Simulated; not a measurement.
# Cr4V2C4, a composed functional: a self-consistent calculation at fixed positions

Program: an electronic-structure code (development build), plane waves with its own PAW datasets. The cell is disordered. It was generated, and needn't be a real material.

## Input

Lengths are in Å, energies in eV and positions fractional. Keys for the starting density, mixing and convergence are left out.

```yaml
crystal:
  lattice:
    - [4.279229, 0.712655, -0.369915]
    - [0.396026, 4.460555, 0.08496]
    - [0.621348, 0.372896, 4.988126]
  atoms:
    - { symbol: Cr, position: [0.730709, 0.786646, 0.492864] }
    - { symbol: Cr, position: [0.903424, 0.183102, 0.248972] }
    - { symbol: Cr, position: [0.231108, 0.458184, 0.45042] }
    - { symbol: Cr, position: [0.166141, 0.417575, 0.914754] }
    - { symbol: V, position: [0.730523, 0.865236, 0.960147] }
    - { symbol: V, position: [0.230517, 0.913636, 0.724423] }
    - { symbol: C, position: [0.170081, 0.792202, 0.132946] }
    - { symbol: C, position: [0.620545, 0.329395, 0.841407] }
    - { symbol: C, position: [0.883194, 0.296173, 0.613795] }
    - { symbol: C, position: [0.570564, 0.569888, 0.230586] }
kpoints:
  mp_grid: { grid: [4, 4, 4], shift: [0.0, 0.0, 0.0] }
magnetization:
  spin_polarized: false
scf:
  occupations: { method: tetrahedron }
  lower_state_search: "off"
hamiltonian:
  pseudopotentials: { kind: paw }
  xc: { exchange: { rpbe: 0.36, pbe: 0.64 }, correlation: pbe }
basis:
  ecutwfc: 420
```

## Result

- Free energy: -20342.6772 eV per cell, -2034.2677 eV per atom (its zero depends on the PAW datasets)
- Valence electrons: 98
- k-points at the start of the run: 36
- Spin: not polarised

Electrons near each atom are the smooth valence density's integral over a sphere (radii in Å: Cr 1.40, V 1.40, C 1.06). The spheres may overlap, only waves up to 11 Å⁻¹ are summed, and the values aren't ionic charges.

| Atom | Electrons |
|---|---|
| Cr 1 | 14.19 |
| Cr 2 | 14.61 |
| Cr 3 | 14.49 |
| Cr 4 | 14.41 |
| V 5 | 13.17 |
| V 6 | 13.04 |
| C 7 | 3.97 |
| C 8 | 3.94 |
| C 9 | 4.23 |
| C 10 | 4.02 |

Long-wave Fourier components of the smooth valence density, as its integral over the cell times exp(-iG·r), in electrons:

| h k l | d, Å | Re | Im |
|---|---|---|---|
| 0 0 1 | 5.012 | -2.27 | 2.60 |
| 0 1 0 | 4.319 | -2.23 | 3.84 |
| 1 0 0 | 4.216 | 13.7 | -0.62 |
| 1 1 0 | 3.472 | -8.17 | 5.56 |
| 0 1 1 | 3.436 | -2.78 | 0.35 |
| 1 0 1 | 3.266 | 12.3 | -3.62 |
| 1 0 -1 | 3.188 | -9.56 | 4.48 |
| 0 1 -1 | 3.129 | 10.7 | -6.85 |
| 1 1 1 | 2.991 | 0.46 | -5.44 |
| 1 1 -1 | 2.734 | 0.22 | 9.79 |
| 1 -1 0 | 2.704 | 8.04 | 25.4 |
| 0 0 2 | 2.506 | 7.47 | 11.4 |
| 1 -1 -1 | 2.424 | -14.6 | 3.37 |
| 1 -1 1 | 2.338 | 7.50 | -2.71 |

This state isn't known to be the ground state.
